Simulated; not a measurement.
# Ce2N2, PBE: a self-consistent calculation at fixed positions

Program: an electronic-structure code (development build), plane waves with its own PAW datasets. The cell matches entry 9008612 of the Crystallography Open Database, at 1.007 times its volume per atom.

## Input

Lengths are in Å, energies in eV and positions fractional. Keys for the starting density, mixing and convergence are left out.

```yaml
crystal:
  lattice:
    - [2.51151799, 2.51151799, 5.02303598]
    - [5.02303598, 2.51151799, 2.51151799]
    - [2.51151799, 5.02303598, 2.51151799]
  atoms:
    - { symbol: Ce, position: [0.0, 0.0, 0.0] }
    - { symbol: Ce, position: [0.5, 0.5, 0.5] }
    - { symbol: "N", position: [0.25, 0.25, 0.25] }
    - { symbol: "N", position: [0.75, 0.75, 0.75] }
kpoints:
  mp_grid: { grid: [6, 6, 6], shift: [0.5, 0.5, 0.5] }
magnetization:
  spin_polarized: true
scf:
  occupations: { method: cold, width: 0.2633 }
hamiltonian:
  pseudopotentials: { kind: paw }
  xc: pbe
basis:
  ecutwfc: 420
```

## Result

- Free energy: -13925.0849 eV per cell, -3481.2712 eV per atom (its zero depends on the PAW datasets)
- Energy extrapolated to zero smearing: -13925.0698 eV per cell
- Valence electrons: 34
- k-points at the start of the run: 28
- Spin: collinear, with every site's spin moment under 0.01 μB

Electrons near each atom are the smooth valence density's integral over a sphere (radii in Å: Ce 1.40, N 1.02). The spheres may overlap, only waves up to 11 Å⁻¹ are summed, and the values aren't ionic charges.

| Atom | Electrons |
|---|---|
| Ce 1 | 9.47 |
| Ce 2 | 9.47 |
| N 3 | 4.81 |
| N 4 | 4.81 |

Long-wave Fourier components of the smooth valence density, as its integral over the cell times exp(-iG·r), in electrons:

| h k l | d, Å | Re | Im |
|---|---|---|---|
| 0 1 1 | 2.900 | 1.84 | 0.00 |
| 1 0 1 | 2.900 | 1.84 | 0.00 |
| 1 1 0 | 2.900 | 1.84 | 0.00 |
| 2 2 2 | 2.900 | 1.84 | 0.00 |
| 1 1 2 | 2.511 | 12.2 | 0.00 |
| 1 2 1 | 2.511 | 12.2 | 0.00 |
| 2 1 1 | 2.511 | 12.2 | 0.00 |
| 3 2 3 | 1.776 | 4.51 | 0.00 |
| 3 3 2 | 1.776 | 4.51 | 0.00 |
| 0 1 -1 | 1.776 | 4.51 | 0.00 |
| 1 0 -1 | 1.776 | 4.51 | 0.00 |
| 1 -1 0 | 1.776 | 4.51 | 0.00 |
| 2 3 3 | 1.776 | 4.51 | 0.00 |
| 0 0 2 | 1.514 | -2.35 | 0.00 |

This state isn't known to be the ground state. An open f shell has many self-consistent states, and a run often ends in a higher one.
